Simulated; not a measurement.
# Sb6Rb2Hf2Ag2, a composed functional: a self-consistent calculation at fixed positions

Program: an electronic-structure code (development build), plane waves with its own PAW datasets. The cell is a known structure type with other elements put in, at an estimated volume. It was generated, and needn't be a real material.

## Input

Lengths are in Å, energies in eV and positions fractional. Keys for the starting density, mixing and convergence are left out.

```yaml
crystal:
  lattice:
    - [8.744367, 0.0, 0.0]
    - [0.0, 4.09822, 0.0]
    - [-3.868628, 0.0, 9.831147]
  atoms:
    - { symbol: Sb, position: [0.09686, 0.75, 0.86516] }
    - { symbol: Sb, position: [0.90314, 0.25, 0.13484] }
    - { symbol: Rb, position: [0.74309, 0.25, 0.71155] }
    - { symbol: Rb, position: [0.25691, 0.75, 0.28845] }
    - { symbol: Sb, position: [0.45401, 0.25, 0.1274] }
    - { symbol: Sb, position: [0.54599, 0.75, 0.8726] }
    - { symbol: Hf, position: [0.69567, 0.75, 0.16492] }
    - { symbol: Hf, position: [0.30433, 0.25, 0.83508] }
    - { symbol: Sb, position: [0.73584, 0.75, 0.4349] }
    - { symbol: Sb, position: [0.26416, 0.25, 0.5651] }
    - { symbol: Ag, position: [0.07244, 0.75, 0.60204] }
    - { symbol: Ag, position: [0.92756, 0.25, 0.39796] }
kpoints:
  mp_grid: { grid: [3, 5, 2], shift: [0.5, 0.0, 0.5] }
magnetization:
  spin_polarized: false
scf:
  occupations: { method: gaussian, width: 0.0752 }
  lower_state_search: "off"
hamiltonian:
  pseudopotentials: { kind: paw }
  xc: { exchange: b88, correlation: pbe }
basis:
  ecutwfc: 420
```

## Result

- Free energy: -92323.6591 eV per cell, -7693.6383 eV per atom (its zero depends on the PAW datasets)
- Energy extrapolated to zero smearing: -92323.6410 eV per cell
- Valence electrons: 198
- k-points at the start of the run: 9
- Spin: not polarised

Electrons near each atom are the smooth valence density's integral over a sphere (radii in Å: Sb 1.40, Rb 1.40, Hf 1.40, Ag 1.40). The spheres may overlap, only waves up to 11 Å⁻¹ are summed, and the values aren't ionic charges.

| Atom | Electrons |
|---|---|
| Sb 1 | 13.20 |
| Sb 2 | 13.20 |
| Rb 3 | 7.49 |
| Rb 4 | 7.49 |
| Sb 5 | 13.20 |
| Sb 6 | 13.20 |
| Hf 7 | 24.05 |
| Hf 8 | 24.05 |
| Sb 9 | 13.20 |
| Sb 10 | 13.20 |
| Ag 11 | 18.18 |
| Ag 12 | 18.18 |

Long-wave Fourier components of the smooth valence density, as its integral over the cell times exp(-iG·r), in electrons:

| h k l | d, Å | Re | Im |
|---|---|---|---|
| 0 0 1 | 9.831 | 4.74 | 0.00 |
| 1 0 0 | 8.137 | 8.89 | 0.00 |
| 1 0 -1 | 7.834 | -85.3 | 0.00 |
| 1 0 1 | 5.376 | 15.2 | 0.00 |
| 1 0 -2 | 5.118 | -5.43 | 0.00 |
| 0 0 2 | 4.916 | -10.5 | 0.00 |
| 2 0 -1 | 4.367 | -5.97 | 0.00 |
| 2 0 0 | 4.069 | -20.1 | 0.00 |
| 2 0 -2 | 3.917 | 24.2 | 0.00 |
| 0 1 1 | 3.783 | 4.58 | 0.00 |
| 0 1 -1 | 3.783 | -4.58 | 0.00 |
| 1 1 0 | 3.660 | -28.4 | 0.00 |
| 1 -1 0 | 3.660 | 28.4 | 0.00 |
| 1 0 2 | 3.656 | 27.1 | 0.00 |

This state isn't known to be the ground state.
